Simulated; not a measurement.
# Ag6Nb2Ga4, a composed functional: a self-consistent calculation at fixed positions

Program: an electronic-structure code (development build), plane waves with its own PAW datasets. The cell is a known structure type with other elements put in, at an estimated volume. It was generated, and needn't be a real material.

## Input

Lengths are in Å, energies in eV and positions fractional. Keys for the starting density, mixing and convergence are left out.

```yaml
crystal:
  lattice:
    - [0.0, 0.0, 6.34976997]
    - [6.5485985, 0.0, 0.0]
    - [3.27429925, 5.54966877, -3.17488448]
  atoms:
    - { symbol: Ag, position: [0.0, 0.0, 0.0] }
    - { symbol: Ag, position: [0.5, 0.0, 0.0] }
    - { symbol: Ag, position: [0.5, 0.0, 0.5] }
    - { symbol: Ag, position: [0.0, 0.0, 0.5] }
    - { symbol: Ag, position: [0.0, 0.5, 0.5] }
    - { symbol: Ag, position: [0.5, 0.5, 0.5] }
    - { symbol: Nb, position: [0.25, 0.5, 0.0] }
    - { symbol: Nb, position: [0.75, 0.5, 0.0] }
    - { symbol: Ga, position: [0.1103, 0.1786, 0.2206] }
    - { symbol: Ga, position: [0.8897, 0.8214, 0.7794] }
    - { symbol: Ga, position: [0.3897, 0.3992, 0.7794] }
    - { symbol: Ga, position: [0.6103, 0.6008, 0.2206] }
kpoints:
  mp_grid: { grid: [3, 3, 3], shift: [0.0, 0.0, 0.5] }
magnetization:
  spin_polarized: false
scf:
  occupations: { method: cold, width: 0.074 }
  lower_state_search: "off"
hamiltonian:
  pseudopotentials: { kind: paw }
  xc: { exchange: { slater: 0.26, rpbe: 0.74 }, correlation: pbe }
basis:
  ecutwfc: 420
```

## Result

- Free energy: -69344.8149 eV per cell, -5778.7346 eV per atom (its zero depends on the PAW datasets)
- Energy extrapolated to zero smearing: -69344.8161 eV per cell
- Valence electrons: 192
- k-points at the start of the run: 8
- Spin: not polarised

Electrons near each atom are the smooth valence density's integral over a sphere (radii in Å: Ag 1.40, Nb 1.40, Ga 1.40). The spheres may overlap, only waves up to 11 Å⁻¹ are summed, and the values aren't ionic charges.

| Atom | Electrons |
|---|---|
| Ag 1 | 18.16 |
| Ag 2 | 18.16 |
| Ag 3 | 18.28 |
| Ag 4 | 18.28 |
| Ag 5 | 18.28 |
| Ag 6 | 18.28 |
| Nb 7 | 11.50 |
| Nb 8 | 11.50 |
| Ga 9 | 13.06 |
| Ga 10 | 13.06 |
| Ga 11 | 13.06 |
| Ga 12 | 13.06 |

Long-wave Fourier components of the smooth valence density, as its integral over the cell times exp(-iG·r), in electrons:

| h k l | d, Å | Re | Im |
|---|---|---|---|
| 0 1 0 | 5.640 | 3.61 | 0.00 |
| 0 1 1 | 5.640 | 3.61 | 0.00 |
| 0 0 1 | 5.550 | -3.86 | 0.00 |
| 1 1 1 | 3.523 | -37.5 | 0.00 |
| 1 1 -1 | 3.523 | 37.5 | 0.00 |
| 1 -1 0 | 3.523 | 37.5 | 0.00 |
| 1 -1 -2 | 3.523 | -37.5 | 0.00 |
| 0 2 1 | 3.274 | -45.4 | 0.00 |
| 0 1 2 | 3.221 | 16.3 | 0.00 |
| 0 1 -1 | 3.221 | 16.3 | 0.00 |
| 2 0 -1 | 3.175 | -3.03 | 0.00 |
| 0 2 0 | 2.820 | 79.0 | 0.00 |
| 0 2 2 | 2.820 | 79.0 | 0.00 |
| 1 2 0 | 2.815 | -10.6 | 0.00 |

This state isn't known to be the ground state.
